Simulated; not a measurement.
# HgSm, r2SCAN0: a self-consistent calculation at fixed positions

Program: an electronic-structure code (development build), plane waves with its own PAW datasets. The cell is a known structure type with other elements put in, at an estimated volume. It was generated, and needn't be a real material.

## Input

Lengths are in Å, energies in eV and positions fractional. Keys for the starting density, mixing and convergence are left out.

```yaml
crystal:
  lattice:
    - [3.758996, 0.0, 0.0]
    - [0.0, 3.758996, 0.0]
    - [0.0, 0.0, 3.758996]
  atoms:
    - { symbol: Hg, position: [0.0, 0.0, 0.0] }
    - { symbol: Sm, position: [0.5, 0.5, 0.5], spin: 5.0 }
kpoints:
  mp_grid: { grid: [3, 3, 3], shift: [0, 0, 0] }
magnetization:
  spin_polarized: true
scf:
  occupations: { method: fermi_dirac }
hamiltonian:
  pseudopotentials: { kind: paw }
  xc: r2scan0
basis:
  ecutwfc: 500
```

## Result

The hybrid ran on the mesh above. Its free energy and density were then corrected to a 5×5×5 mesh, by adding the change that an r2SCAN run showed between the two meshes.

- Free energy: -22081.9397 eV per cell, -11040.9698 eV per atom (its zero depends on the PAW datasets)
- Valence electrons: 36
- Spin: collinear
- Total spin moment of the cell: about 5.8 μB

Electrons near each atom are the smooth valence density's integral over a sphere (radii in Å: Hg 1.40, Sm 1.40). The spheres may overlap, only waves up to 11 Å⁻¹ are summed, and the values aren't ionic charges. The spin moments are the program's own, from other spheres that don't overlap.

| Atom | Electrons | Spin moment, μB |
|---|---|---|
| Hg 1 | 18.72 | -0.02 |
| Sm 2 | 13.66 | 5.43 |

Long-wave Fourier components of the smooth valence density, as its integral over the cell times exp(-iG·r), in electrons:

| h k l | d, Å | Re | Im |
|---|---|---|---|
| 0 0 1 | 3.759 | 4.29 | 0.00 |
| 0 1 0 | 3.759 | 4.29 | 0.00 |
| 1 0 0 | 3.759 | 4.27 | 0.00 |
| 0 1 1 | 2.658 | 18.8 | 0.00 |
| 0 1 -1 | 2.658 | 18.8 | 0.00 |
| 1 0 1 | 2.658 | 18.8 | 0.00 |
| 1 0 -1 | 2.658 | 18.8 | 0.00 |
| 1 1 0 | 2.658 | 18.8 | 0.00 |
| 1 -1 0 | 2.658 | 18.8 | 0.00 |
| 1 1 1 | 2.170 | 2.66 | 0.00 |
| 1 1 -1 | 2.170 | 2.67 | 0.00 |
| 1 -1 1 | 2.170 | 2.66 | 0.00 |
| 1 -1 -1 | 2.170 | 2.67 | 0.00 |
| 0 0 2 | 1.879 | 11.6 | 0.00 |

This state isn't known to be the ground state. A hybrid can settle in a wrong state on a partly filled d or f shell, so these values are doubtful.
